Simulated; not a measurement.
# Cl2V, a composed functional: a self-consistent calculation at fixed positions

Program: an electronic-structure code (development build), plane waves with its own PAW datasets. The cell is a known structure type with other elements put in, at an estimated volume. It was generated, and needn't be a real material.

## Input

Lengths are in Å, energies in eV and positions fractional. Keys for the starting density, mixing and convergence are left out.

```yaml
crystal:
  lattice:
    - [3.41848467, 0.0, 0.0]
    - [-1.70924234, 2.96049796, 0.0]
    - [0.0, 0.0, 6.11540382]
  atoms:
    - { symbol: Cl, position: [0.3333, 0.6667, 0.25] }
    - { symbol: Cl, position: [0.6667, 0.3333, 0.75] }
    - { symbol: V, position: [0.0, 0.0, 0.0], spin: 2.0 }
kpoints:
  mp_grid: { grid: [4, 4, 2], shift: [0, 0, 0] }
magnetization:
  spin_polarized: true
scf:
  occupations: { method: fermi_dirac, width: 0.0111 }
hamiltonian:
  pseudopotentials: { kind: paw }
  xc: { preset: r2scan0, exx: 0.18 }
basis:
  ecutwfc: 500
```

## Result

The hybrid ran on the mesh above. Its free energy and density were then corrected to a 6×6×3 mesh, by adding the change that an r2SCAN run showed between the two meshes.

- Free energy: -5088.2162 eV per cell, -1696.0721 eV per atom (its zero depends on the PAW datasets)
- Valence electrons: 27
- k-points at the start of the run: 14
- Spin: collinear
- Total spin moment of the cell: about 3.0 μB

Electrons near each atom are the smooth valence density's integral over a sphere (radii in Å: Cl 1.28, V 1.40). The spheres may overlap, only waves up to 11 Å⁻¹ are summed, and the values aren't ionic charges. The spin moments are the program's own, from other spheres that don't overlap.

| Atom | Electrons | Spin moment, μB |
|---|---|---|
| Cl 1 | 6.31 | 0.02 |
| Cl 2 | 6.31 | 0.02 |
| V 3 | 11.98 | 2.52 |

Long-wave Fourier components of the smooth valence density, as its integral over the cell times exp(-iG·r), in electrons:

| h k l | d, Å | Re | Im |
|---|---|---|---|
| 0 0 1 | 6.115 | 11.3 | 0.00 |
| 0 0 2 | 3.058 | 1.28 | 0.00 |
| 0 1 0 | 2.961 | 4.84 | 0.00 |
| 1 0 0 | 2.961 | 4.84 | 0.00 |
| 1 -1 0 | 2.961 | 4.84 | 0.00 |
| 0 1 1 | 2.665 | 12.7 | 0.00 |
| 0 1 -1 | 2.665 | 2.61 | 0.00 |
| 1 0 1 | 2.665 | 2.61 | 0.00 |
| 1 0 -1 | 2.665 | 12.7 | 0.00 |
| 1 -1 1 | 2.665 | 12.7 | 0.00 |
| 1 -1 -1 | 2.665 | 2.61 | 0.00 |
| 0 1 2 | 2.127 | 8.04 | 0.00 |
| 0 1 -2 | 2.127 | 7.86 | 0.00 |
| 1 0 2 | 2.127 | 7.86 | 0.00 |

This state isn't known to be the ground state.
